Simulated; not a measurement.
# NaBeRe3, a composed functional: a self-consistent calculation at fixed positions

Program: an electronic-structure code (development build), plane waves with its own PAW datasets. The cell is a known structure type with other elements put in, at an estimated volume. It was generated, and needn't be a real material.

## Input

Lengths are in Å, energies in eV and positions fractional. Keys for the starting density, mixing and convergence are left out.

```yaml
crystal:
  lattice:
    - [3.70887, 0.0, 0.0]
    - [0.0, 3.70887, 0.0]
    - [0.0, 0.0, 3.70887]
  atoms:
    - { symbol: Na, position: [0.5, 0.5, 0.5] }
    - { symbol: Be, position: [0.0, 0.0, 0.0] }
    - { symbol: Re, position: [0.0, 0.0, 0.5] }
    - { symbol: Re, position: [0.5, 0.0, 0.0] }
    - { symbol: Re, position: [0.0, 0.5, 0.0] }
kpoints:
  mp_grid: { grid: [3, 3, 3], shift: [0, 0, 0] }
magnetization:
  spin_polarized: false
scf:
  occupations: { method: fermi_dirac }
hamiltonian:
  pseudopotentials: { kind: paw }
  xc:
    exchange: pbe
    correlation: pbe
    exx: { coeff: 0.296, omega: 0.121 }
basis:
  ecutwfc: 420
```

## Result

The hybrid ran on the mesh above. Its free energy and density were then corrected to a 5×5×5 mesh, by adding the change that a PBE run showed between the two meshes.

- Free energy: -34172.7942 eV per cell, -6834.5588 eV per atom (its zero depends on the PAW datasets)
- Valence electrons: 56
- k-points at the start of the run: 4
- Spin: not polarised

Electrons near each atom are the smooth valence density's integral over a sphere (radii in Å: Na 1.40, Be 1.31, Re 1.40). The spheres may overlap, only waves up to 11 Å⁻¹ are summed, and the values aren't ionic charges.

| Atom | Electrons |
|---|---|
| Na 1 | 9.74 |
| Be 2 | 8.46 |
| Re 3 | 14.83 |
| Re 4 | 14.83 |
| Re 5 | 14.83 |

Long-wave Fourier components of the smooth valence density, as its integral over the cell times exp(-iG·r), in electrons:

| h k l | d, Å | Re | Im |
|---|---|---|---|
| 0 0 1 | 3.709 | 3.90 | 0.00 |
| 0 1 0 | 3.709 | 3.90 | 0.00 |
| 1 0 0 | 3.709 | 3.90 | 0.00 |
| 0 1 1 | 2.623 | -0.10 | 0.00 |
| 0 1 -1 | 2.623 | -0.10 | 0.00 |
| 1 0 1 | 2.623 | -0.10 | 0.00 |
| 1 0 -1 | 2.623 | -0.10 | 0.00 |
| 1 1 0 | 2.623 | -0.10 | 0.00 |
| 1 -1 0 | 2.623 | -0.10 | 0.00 |
| 1 1 1 | 2.141 | -20.7 | 0.00 |
| 1 1 -1 | 2.141 | -20.7 | 0.00 |
| 1 -1 1 | 2.141 | -20.7 | 0.00 |
| 1 -1 -1 | 2.141 | -20.7 | 0.00 |
| 0 0 2 | 1.854 | 16.8 | 0.00 |

This state isn't known to be the ground state.
